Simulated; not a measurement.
# Bi2O4, PBE: a self-consistent calculation at fixed positions

Program: an electronic-structure code (development build), plane waves with its own PAW datasets. The cell is a known structure type with other elements put in, at an estimated volume. It was generated, and needn't be a real material.

## Input

Lengths are in Å, energies in eV and positions fractional. Keys for the starting density, mixing and convergence are left out.

```yaml
crystal:
  lattice:
    - [4.971018, 0.0, 0.0]
    - [0.0, 4.971018, 0.0]
    - [0.0, 0.0, 3.22845]
  atoms:
    - { symbol: Bi, position: [0.0, 0.0, 0.0] }
    - { symbol: Bi, position: [0.5, 0.5, 0.5] }
    - { symbol: O, position: [0.30604, 0.30604, 0.0] }
    - { symbol: O, position: [0.19396, 0.80604, 0.5] }
    - { symbol: O, position: [0.69396, 0.69396, 0.0] }
    - { symbol: O, position: [0.80604, 0.19396, 0.5] }
kpoints:
  mp_grid: { grid: [4, 4, 6], shift: [0.5, 0.5, 0.0] }
magnetization:
  spin_polarized: false
scf:
  occupations: { method: fermi_dirac, width: 0.0645 }
  lower_state_search: "off"
hamiltonian:
  pseudopotentials: { kind: paw }
  xc: pbe
basis:
  ecutwfc: 420
```

## Result

- Free energy: -27056.9639 eV per cell, -4509.4940 eV per atom (its zero depends on the PAW datasets)
- Energy extrapolated to zero smearing: -27056.9441 eV per cell
- Valence electrons: 54
- k-points at the start of the run: 12
- Spin: not polarised

Electrons near each atom are the smooth valence density's integral over a sphere (radii in Å: Bi 1.40, O 0.95). The spheres may overlap, only waves up to 11 Å⁻¹ are summed, and the values aren't ionic charges.

| Atom | Electrons |
|---|---|
| Bi 1 | 13.16 |
| Bi 2 | 13.16 |
| O 3 | 5.75 |
| O 4 | 5.75 |
| O 5 | 5.75 |
| O 6 | 5.75 |

Long-wave Fourier components of the smooth valence density, as its integral over the cell times exp(-iG·r), in electrons:

| h k l | d, Å | Re | Im |
|---|---|---|---|
| 1 1 0 | 3.515 | 20.3 | 0.00 |
| 1 -1 0 | 3.515 | 20.3 | 0.00 |
| 0 1 1 | 2.708 | 8.20 | 0.00 |
| 0 1 -1 | 2.708 | 8.20 | 0.00 |
| 1 0 1 | 2.708 | 8.20 | 0.00 |
| 1 0 -1 | 2.708 | 8.20 | 0.00 |
| 0 2 0 | 2.486 | 0.87 | 0.00 |
| 2 0 0 | 2.486 | 0.87 | 0.00 |
| 1 1 1 | 2.378 | -13.3 | 0.00 |
| 1 1 -1 | 2.378 | -13.3 | 0.00 |
| 1 -1 1 | 2.378 | 13.3 | 0.00 |
| 1 -1 -1 | 2.378 | 13.3 | 0.00 |
| 1 2 0 | 2.223 | 8.48 | 0.00 |
| 1 -2 0 | 2.223 | -8.48 | 0.00 |

This state isn't known to be the ground state.
